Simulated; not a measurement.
# O7SrAl2B2, PBE: a self-consistent calculation at fixed positions

Program: an electronic-structure code (development build), plane waves with its own PAW datasets. The cell matches entry 1521340 of the Crystallography Open Database, at 0.978 times its volume per atom.

## Input

Lengths are in Å, energies in eV and positions fractional. Keys for the starting density, mixing and convergence are left out.

```yaml
crystal:
  lattice:
    - [2.433831, 4.215512, 0.0]
    - [-2.433831, 4.215512, 0.0]
    - [0.0, -2.810338, 7.919663]
  atoms:
    - { symbol: O, position: [0.5, 0.4999, 0.4999] }
    - { symbol: O, position: [0.3205, 0.9572, 0.7927] }
    - { symbol: O, position: [0.515, 0.3205, 0.7927] }
    - { symbol: O, position: [0.9572, 0.515, 0.7927] }
    - { symbol: O, position: [0.485, 0.0428, 0.2073] }
    - { symbol: O, position: [0.0428, 0.6795, 0.2073] }
    - { symbol: O, position: [0.6795, 0.485, 0.2073] }
    - { symbol: Sr, position: [0.0, 0.0, 0.0] }
    - { symbol: Al, position: [0.5704, 0.5703, 0.7111] }
    - { symbol: Al, position: [0.4296, 0.4297, 0.2889] }
    - { symbol: B, position: [0.7353, 0.7352, 0.2058] }
    - { symbol: B, position: [0.2647, 0.2648, 0.7942] }
kpoints:
  mp_grid: { grid: [4, 4, 3], shift: [0.0, 0.0, 0.0] }
magnetization:
  spin_polarized: false
scf:
  occupations: { method: fermi_dirac }
  lower_state_search: "off"
hamiltonian:
  pseudopotentials: { kind: paw }
  xc: pbe
basis:
  ecutwfc: 420
```

## Result

- Free energy: -8919.3174 eV per cell, -743.2765 eV per atom (its zero depends on the PAW datasets)
- Energy extrapolated to zero smearing: -8919.3174 eV per cell
- Valence electrons: 64
- k-points at the start of the run: 26
- Spin: not polarised

Electrons near each atom are the smooth valence density's integral over a sphere (radii in Å: O 0.95, Sr 1.40, Al 1.40, B 1.15). The spheres may overlap, only waves up to 11 Å⁻¹ are summed, and the values aren't ionic charges.

| Atom | Electrons |
|---|---|
| O 1 | 5.89 |
| O 2 | 5.97 |
| O 3 | 5.97 |
| O 4 | 5.97 |
| O 5 | 5.97 |
| O 6 | 5.97 |
| O 7 | 5.97 |
| Sr 8 | 8.05 |
| Al 9 | 5.13 |
| Al 10 | 5.14 |
| B 11 | 5.29 |
| B 12 | 5.29 |

Long-wave Fourier components of the smooth valence density, as its integral over the cell times exp(-iG·r), in electrons:

| h k l | d, Å | Re | Im |
|---|---|---|---|
| 0 0 1 | 7.920 | 12.1 | 0.00 |
| 0 1 0 | 4.151 | -6.19 | 0.00 |
| 1 0 0 | 4.151 | -6.19 | 0.00 |
| 1 1 -1 | 4.151 | -6.19 | 0.00 |
| 0 1 -1 | 3.973 | 2.81 | 0.00 |
| 1 0 -1 | 3.973 | 2.81 | 0.00 |
| 1 1 0 | 3.973 | 2.81 | 0.00 |
| 0 0 2 | 3.960 | -19.9 | 0.01 |
| 0 1 1 | 3.438 | 16.6 | 0.01 |
| 1 0 1 | 3.438 | 16.6 | 0.00 |
| 1 1 -2 | 3.438 | 16.6 | 0.00 |
| 0 1 -2 | 3.154 | 0.77 | 0.00 |
| 1 0 -2 | 3.154 | 0.76 | 0.01 |
| 1 1 1 | 3.153 | 0.76 | -0.01 |

This state isn't known to be the ground state.
